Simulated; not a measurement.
# LiCs2F6Ga, PBE: a self-consistent calculation at fixed positions

Program: an electronic-structure code (development build), plane waves with its own PAW datasets. The cell matches entry 1529579 of the Crystallography Open Database, at 1.035 times its volume per atom.

## Input

Lengths are in Å, energies in eV and positions fractional. Keys for the starting density, mixing and convergence are left out.

```yaml
crystal:
  lattice:
    - [3.160148, 5.473534, 0.0]
    - [-3.160148, 5.473534, 0.0]
    - [0.0, 0.0, 5.144027]
  atoms:
    - { symbol: Li, position: [0.0, 0.0, 0.5] }
    - { symbol: Cs, position: [0.3333, 0.3333, 0.2699] }
    - { symbol: Cs, position: [0.6666, 0.6667, 0.7301] }
    - { symbol: F, position: [0.1388, 0.1392, 0.7618] }
    - { symbol: F, position: [0.722, 0.1388, 0.7618] }
    - { symbol: F, position: [0.1392, 0.722, 0.7618] }
    - { symbol: F, position: [0.278, 0.8608, 0.2382] }
    - { symbol: F, position: [0.8608, 0.8612, 0.2382] }
    - { symbol: F, position: [0.8612, 0.278, 0.2382] }
    - { symbol: Ga, position: [0.0, 0.0, 0.0] }
kpoints:
  mp_grid: { grid: [4, 4, 4], shift: [0.0, 0.0, 0.5] }
magnetization:
  spin_polarized: false
scf:
  occupations: { method: methfessel_paxton, width: 0.1359 }
  lower_state_search: "off"
hamiltonian:
  pseudopotentials: { kind: paw }
  xc: pbe
basis:
  ecutwfc: 420
```

## Result

- Free energy: -20190.9372 eV per cell, -2019.0937 eV per atom (its zero depends on the PAW datasets)
- Energy extrapolated to zero smearing: -20190.9372 eV per cell
- Valence electrons: 76
- k-points at the start of the run: 20
- Spin: not polarised

Electrons near each atom are the smooth valence density's integral over a sphere (radii in Å: Li 1.40, Cs 1.40, F 0.96, Ga 1.40). The spheres may overlap, only waves up to 11 Å⁻¹ are summed, and the values aren't ionic charges.

| Atom | Electrons |
|---|---|
| Li 1 | 3.58 |
| Cs 2 | 6.67 |
| Cs 3 | 6.67 |
| F 4 | 6.71 |
| F 5 | 6.71 |
| F 6 | 6.70 |
| F 7 | 6.71 |
| F 8 | 6.71 |
| F 9 | 6.70 |
| Ga 10 | 12.82 |

Long-wave Fourier components of the smooth valence density, as its integral over the cell times exp(-iG·r), in electrons:

| h k l | d, Å | Re | Im |
|---|---|---|---|
| 0 1 0 | 5.473 | 22.0 | 0.00 |
| 1 1 0 | 5.473 | 22.0 | 0.00 |
| 1 0 0 | 5.473 | 22.0 | 0.00 |
| 0 0 1 | 5.144 | 10.0 | 0.00 |
| 0 1 1 | 3.748 | 8.51 | 0.00 |
| 0 1 -1 | 3.748 | 10.1 | 0.00 |
| 1 1 1 | 3.748 | 10.1 | 0.00 |
| 1 1 -1 | 3.748 | 8.51 | 0.00 |
| 1 0 1 | 3.748 | 8.51 | 0.00 |
| 1 0 -1 | 3.748 | 10.1 | 0.00 |
| 1 2 0 | 3.160 | 9.35 | 0.06 |
| 1 -1 0 | 3.160 | 9.35 | 0.06 |
| 2 1 0 | 3.160 | 9.35 | -0.05 |
| 0 2 0 | 2.737 | -5.62 | 0.00 |

This state isn't known to be the ground state.
